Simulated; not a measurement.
# S16Cd4Al8, PBE: a self-consistent calculation at fixed positions

Program: an electronic-structure code (development build), plane waves with its own PAW datasets. The cell is strained, with displaced atoms. It was generated, and needn't be a real material.

## Input

Lengths are in Å, energies in eV and positions fractional. Keys for the starting density, mixing and convergence are left out.

```yaml
crystal:
  lattice:
    - [-2.641973, 8.212818, 5.131968]
    - [8.322898, -2.691732, 5.2718]
    - [2.708593, 2.758351, -5.129605]
  atoms:
    - { symbol: S, position: [0.184682, 0.188763, 0.084418] }
    - { symbol: S, position: [0.187658, 0.685451, 0.609681] }
    - { symbol: S, position: [0.684395, 0.176863, 0.636974] }
    - { symbol: S, position: [0.691859, 0.703442, 0.115069] }
    - { symbol: S, position: [0.294109, 0.058711, 0.619001] }
    - { symbol: S, position: [0.30341, 0.558969, 0.117135] }
    - { symbol: S, position: [0.818758, 0.055067, 0.10851] }
    - { symbol: S, position: [0.802584, 0.562033, 0.612042] }
    - { symbol: S, position: [0.435751, 0.441961, 0.616143] }
    - { symbol: S, position: [0.442123, 0.945032, 0.133224] }
    - { symbol: S, position: [0.949538, 0.440166, 0.130656] }
    - { symbol: S, position: [0.941654, 0.936739, 0.629336] }
    - { symbol: S, position: [0.071433, 0.322289, 0.644612] }
    - { symbol: S, position: [0.055419, 0.831175, 0.12653] }
    - { symbol: S, position: [0.545089, 0.330258, 0.136481] }
    - { symbol: S, position: [0.56057, 0.798134, 0.629629] }
    - { symbol: Cd, position: [0.245703, 0.242937, 0.500804] }
    - { symbol: Cd, position: [0.250027, 0.753565, 0.005945] }
    - { symbol: Cd, position: [0.762628, 0.251555, 0.01936] }
    - { symbol: Cd, position: [0.744014, 0.747113, 0.521245] }
    - { symbol: Al, position: [0.376883, 0.123824, 0.993885] }
    - { symbol: Al, position: [0.370024, 0.627217, 0.492122] }
    - { symbol: Al, position: [0.896171, 0.127108, 0.481139] }
    - { symbol: Al, position: [0.873497, 0.62632, 0.998177] }
    - { symbol: Al, position: [0.011213, 0.985209, 0.989738] }
    - { symbol: Al, position: [0.990099, 0.494117, 0.499274] }
    - { symbol: Al, position: [0.496784, 0.987507, 0.48344] }
    - { symbol: Al, position: [0.515943, 0.497347, 0.019286] }
kpoints:
  mp_grid: { grid: [2, 2, 3], shift: [0.0, 0.0, 0.0] }
magnetization:
  spin_polarized: false
scf:
  occupations: { method: fermi_dirac }
  lower_state_search: "off"
hamiltonian:
  pseudopotentials: { kind: paw }
  xc: pbe
basis:
  ecutwfc: 420
```

## Result

- Free energy: -51772.3283 eV per cell, -1849.0117 eV per atom (its zero depends on the PAW datasets)
- Energy extrapolated to zero smearing: -51772.3283 eV per cell
- Valence electrons: 200
- k-points at the start of the run: 8
- Spin: not polarised

Electrons near each atom are the smooth valence density's integral over a sphere (radii in Å: S 1.32, Cd 1.40, Al 1.40). The spheres may overlap, only waves up to 11 Å⁻¹ are summed, and the values aren't ionic charges.

| Atom | Electrons |
|---|---|
| S 1 | 5.39 |
| S 2 | 5.44 |
| S 3 | 5.36 |
| S 4 | 5.38 |
| S 5 | 5.47 |
| S 6 | 5.43 |
| S 7 | 5.47 |
| S 8 | 5.54 |
| S 9 | 5.39 |
| S 10 | 5.52 |
| S 11 | 5.45 |
| S 12 | 5.46 |
| S 13 | 5.46 |
| S 14 | 5.57 |
| S 15 | 5.51 |
| S 16 | 5.57 |
| Cd 17 | 19.09 |
| Cd 18 | 19.00 |
| Cd 19 | 19.00 |
| Cd 20 | 19.25 |
| Al 21 | 2.25 |
| Al 22 | 2.40 |
| Al 23 | 2.05 |
| Al 24 | 2.11 |
| Al 25 | 2.67 |
| Al 26 | 2.24 |
| Al 27 | 2.18 |
| Al 28 | 2.34 |

Long-wave Fourier components of the smooth valence density, as its integral over the cell times exp(-iG·r), in electrons:

| h k l | d, Å | Re | Im |
|---|---|---|---|
| 0 1 0 | 9.834 | 0.83 | 1.14 |
| 1 0 0 | 9.690 | 2.30 | -1.59 |
| 1 -1 0 | 7.731 | 3.79 | 1.70 |
| 1 1 0 | 6.293 | -0.28 | -4.15 |
| 0 0 1 | 6.183 | 0.82 | 0.28 |
| 0 1 -1 | 5.832 | 4.28 | -1.67 |
| 1 0 -1 | 5.775 | 3.19 | -0.43 |
| 1 1 -1 | 5.165 | 65.0 | 5.97 |
| 0 2 0 | 4.917 | -58.9 | -4.81 |
| 2 0 0 | 4.845 | -60.6 | 4.46 |
| 1 -1 1 | 4.844 | -60.2 | 2.33 |
| 1 -1 -1 | 4.813 | -58.4 | -9.02 |
| 1 -2 0 | 4.795 | 0.24 | -1.37 |
| 0 1 1 | 4.790 | -1.32 | -0.70 |

This state isn't known to be the ground state.
